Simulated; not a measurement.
# Mg2Mo4Cl8, r2SCAN: a self-consistent calculation at fixed positions

Program: an electronic-structure code (development build), plane waves with its own PAW datasets. The cell is a known structure type with other elements put in, then strained and with its atoms displaced. It was generated, and needn't be a real material.

## Input

Lengths are in Å, energies in eV and positions fractional. Keys for the starting density, mixing and convergence are left out.

```yaml
crystal:
  lattice:
    - [0.233744, 5.374655, 5.326873]
    - [5.738473, -0.011791, 5.572409]
    - [5.611351, 5.493069, 0.115331]
  atoms:
    - { symbol: Mg, position: [0.111201, 0.138252, 0.115467] }
    - { symbol: Mg, position: [0.890227, 0.873112, 0.862977] }
    - { symbol: Mo, position: [0.503808, 0.491949, 0.496749] }
    - { symbol: Mo, position: [0.979565, 0.510291, 0.503559] }
    - { symbol: Mo, position: [0.498508, 0.518034, 0.986416] }
    - { symbol: Mo, position: [0.5001, 0.014957, 0.489532] }
    - { symbol: Cl, position: [0.254704, 0.266866, 0.251521] }
    - { symbol: Cl, position: [0.289357, 0.729978, 0.738175] }
    - { symbol: Cl, position: [0.252801, 0.263052, 0.71674] }
    - { symbol: Cl, position: [0.725556, 0.292056, 0.739465] }
    - { symbol: Cl, position: [0.71286, 0.254317, 0.264808] }
    - { symbol: Cl, position: [0.728227, 0.726238, 0.739781] }
    - { symbol: Cl, position: [0.264849, 0.73147, 0.264183] }
    - { symbol: Cl, position: [0.726822, 0.738234, 0.286788] }
kpoints:
  mp_grid: { grid: [3, 3, 3], shift: [0.0, 0.0, 0.5] }
magnetization:
  spin_polarized: false
scf:
  occupations: { method: fermi_dirac }
  lower_state_search: "off"
hamiltonian:
  pseudopotentials: { kind: paw }
  xc: r2scan
total_charge: 2
basis:
  ecutwfc: 500
```

## Result

- Free energy: -32409.3736 eV per cell, -2314.9553 eV per atom (its zero depends on the PAW datasets)
- Energy extrapolated to zero smearing: -32409.0747 eV per cell
- Valence electrons: 130
- k-points at the start of the run: 14
- Spin: not polarised

Electrons near each atom are the smooth valence density's integral over a sphere (radii in Å: Mg 1.40, Mo 1.40, Cl 1.28). The spheres may overlap, only waves up to 11 Å⁻¹ are summed, and the values aren't ionic charges.

| Atom | Electrons |
|---|---|
| Mg 1 | 8.69 |
| Mg 2 | 8.59 |
| Mo 3 | 12.33 |
| Mo 4 | 12.28 |
| Mo 5 | 12.37 |
| Mo 6 | 12.30 |
| Cl 7 | 6.22 |
| Cl 8 | 6.28 |
| Cl 9 | 6.26 |
| Cl 10 | 6.26 |
| Cl 11 | 6.31 |
| Cl 12 | 6.33 |
| Cl 13 | 6.22 |
| Cl 14 | 6.26 |

Long-wave Fourier components of the smooth valence density, as its integral over the cell times exp(-iG·r), in electrons:

| h k l | d, Å | Re | Im |
|---|---|---|---|
| 0 1 0 | 6.453 | -17.9 | 0.06 |
| 1 1 1 | 6.430 | 16.6 | -0.59 |
| 0 0 1 | 6.256 | -16.6 | 1.08 |
| 1 0 0 | 6.076 | -16.6 | 1.48 |
| 0 1 1 | 5.548 | -0.95 | -1.74 |
| 1 0 1 | 5.438 | 1.64 | -2.24 |
| 1 1 0 | 5.382 | 1.00 | -2.11 |
| 1 2 1 | 3.998 | -16.4 | 0.09 |
| 1 1 2 | 3.924 | -16.0 | 1.25 |
| 0 1 -1 | 3.874 | 16.2 | 2.76 |
| 1 -1 0 | 3.844 | 16.1 | -1.33 |
| 2 1 1 | 3.778 | -16.0 | 2.65 |
| 1 0 -1 | 3.741 | 15.9 | -2.90 |
| 1 2 2 | 3.405 | -27.7 | -1.65 |

This state isn't known to be the ground state.
